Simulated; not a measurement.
# LiPt3, r2SCAN: a self-consistent calculation at fixed positions

Program: an electronic-structure code (development build), plane waves with its own PAW datasets. The cell is a known structure type with other elements put in, then strained and with its atoms displaced. It was generated, and needn't be a real material.

## Input

Lengths are in Å, energies in eV and positions fractional. Keys for the starting density, mixing and convergence are left out.

```yaml
crystal:
  lattice:
    - [3.708779, -2.0e-05, -4.0e-06]
    - [-2.0e-05, 3.709674, 0.000119]
    - [-4.0e-06, 0.000114, 3.556127]
  atoms:
    - { symbol: Li, position: [0.99598, 0.970034, 0.063822] }
    - { symbol: Pt, position: [0.539048, 0.582993, 0.983258] }
    - { symbol: Pt, position: [0.019646, 0.421997, 0.493624] }
    - { symbol: Pt, position: [0.43907, 0.022968, 0.4482] }
kpoints:
  mp_grid: { grid: [5, 5, 5], shift: [0.0, 0.0, 0.5] }
magnetization:
  spin_polarized: false
scf:
  occupations: { method: fermi_dirac }
  lower_state_search: "off"
hamiltonian:
  pseudopotentials: { kind: paw }
  xc: r2scan
basis:
  ecutwfc: 500
```

## Result

- Free energy: -37813.1824 eV per cell, -9453.2956 eV per atom (its zero depends on the PAW datasets)
- Energy extrapolated to zero smearing: -37813.1417 eV per cell
- Valence electrons: 57
- k-points at the start of the run: 63
- Spin: not polarised

Electrons near each atom are the smooth valence density's integral over a sphere (radii in Å: Li 1.40, Pt 1.40). The spheres may overlap, only waves up to 11 Å⁻¹ are summed, and the values aren't ionic charges.

| Atom | Electrons |
|---|---|
| Li 1 | 4.52 |
| Pt 2 | 17.58 |
| Pt 3 | 17.77 |
| Pt 4 | 17.92 |

Long-wave Fourier components of the smooth valence density, as its integral over the cell times exp(-iG·r), in electrons:

| h k l | d, Å | Re | Im |
|---|---|---|---|
| 0 1 0 | 3.710 | -7.60 | -1.06 |
| 1 0 0 | 3.709 | -9.40 | -3.18 |
| 0 0 1 | 3.556 | -9.83 | -4.02 |
| 1 -1 0 | 2.623 | -5.13 | 2.99 |
| 1 1 0 | 2.623 | -9.51 | -11.8 |
| 0 1 1 | 2.567 | -7.90 | 6.38 |
| 0 1 -1 | 2.567 | -5.96 | 14.6 |
| 1 0 -1 | 2.567 | -6.99 | 5.96 |
| 1 0 1 | 2.567 | -9.74 | 7.42 |
| 1 -1 -1 | 2.111 | 20.8 | -1.30 |
| 1 1 1 | 2.111 | 19.3 | 1.92 |
| 1 -1 1 | 2.111 | 18.3 | 3.25 |
| 1 1 -1 | 2.111 | 19.3 | -2.82 |
| 0 2 0 | 1.855 | 12.5 | -1.25 |

This state isn't known to be the ground state.
